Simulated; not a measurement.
# Au4Bi7, BLYP: a self-consistent calculation at fixed positions

Program: an electronic-structure code (development build), plane waves with its own PAW datasets. The cell is a known structure type with other elements put in, at an estimated volume, with no exact symmetry. It was generated, and needn't be a real material.

## Input

Lengths are in Å, energies in eV and positions fractional. Keys for the starting density, mixing and convergence are left out.

```yaml
crystal:
  lattice:
    - [8.52583387, -0.05106141, 0.04801775]
    - [-4.30713795, 7.27279927, 0.07294357]
    - [0.02666158, 0.06215978, 4.64968029]
  atoms:
    - { symbol: Au, position: [0.317201, 0.631116, 0.965898] }
    - { symbol: Au, position: [0.787025, 0.205502, 0.570944] }
    - { symbol: Au, position: [0.416298, 0.168731, 0.483004] }
    - { symbol: Au, position: [0.811868, 0.565225, 0.417291] }
    - { symbol: Bi, position: [0.218012, 0.807978, 0.491517] }
    - { symbol: Bi, position: [0.595144, 0.77815, 0.484714] }
    - { symbol: Bi, position: [0.201248, 0.412726, 0.500518] }
    - { symbol: Bi, position: [0.557326, 0.484687, 0.028834] }
    - { symbol: Bi, position: [0.88558, 0.388316, 0.022936] }
    - { symbol: Bi, position: [0.493324, 0.070716, 0.879736] }
    - { symbol: Bi, position: [0.013173, 0.964311, 0.008816] }
kpoints:
  mp_grid: { grid: [3, 3, 4], shift: [0.5, 0.5, 0.0] }
magnetization:
  spin_polarized: false
scf:
  occupations: { method: methfessel_paxton, width: 0.0147 }
hamiltonian:
  pseudopotentials: { kind: paw }
  xc: blyp
basis:
  ecutwfc: 420
```

## Result

- Free energy: -139673.3823 eV per cell, -12697.5802 eV per atom (its zero depends on the PAW datasets)
- Energy extrapolated to zero smearing: -139673.3823 eV per cell
- Valence electrons: 181
- k-points at the start of the run: 19
- Spin: not polarised

Electrons near each atom are the smooth valence density's integral over a sphere (radii in Å: Au 1.40, Bi 1.40). The spheres may overlap, only waves up to 11 Å⁻¹ are summed, and the values aren't ionic charges.

| Atom | Electrons |
|---|---|
| Au 1 | 17.97 |
| Au 2 | 18.11 |
| Au 3 | 18.25 |
| Au 4 | 17.95 |
| Bi 5 | 12.95 |
| Bi 6 | 12.83 |
| Bi 7 | 12.87 |
| Bi 8 | 12.90 |
| Bi 9 | 13.04 |
| Bi 10 | 13.35 |
| Bi 11 | 12.71 |

Long-wave Fourier components of the smooth valence density, as its integral over the cell times exp(-iG·r), in electrons:

| h k l | d, Å | Re | Im |
|---|---|---|---|
| 1 -1 0 | 7.388 | -24.3 | -8.67 |
| 1 0 0 | 7.308 | -18.2 | 2.05 |
| 0 1 0 | 7.245 | -17.0 | -6.26 |
| 0 0 1 | 4.648 | -19.6 | 2.41 |
| 2 -1 0 | 4.263 | 9.02 | 0.83 |
| 1 -2 0 | 4.225 | 6.42 | -27.4 |
| 1 1 0 | 4.180 | 9.76 | -7.16 |
| 1 0 1 | 3.965 | 7.54 | -14.2 |
| 0 1 1 | 3.961 | 2.28 | 21.3 |
| 1 -1 -1 | 3.941 | 20.8 | 21.9 |
| 1 -1 1 | 3.928 | -2.32 | -4.84 |
| 1 0 -1 | 3.881 | -1.38 | 0.39 |
| 0 1 -1 | 3.865 | -14.8 | -5.65 |
| 2 -2 0 | 3.694 | -11.9 | -7.15 |

This state isn't known to be the ground state.
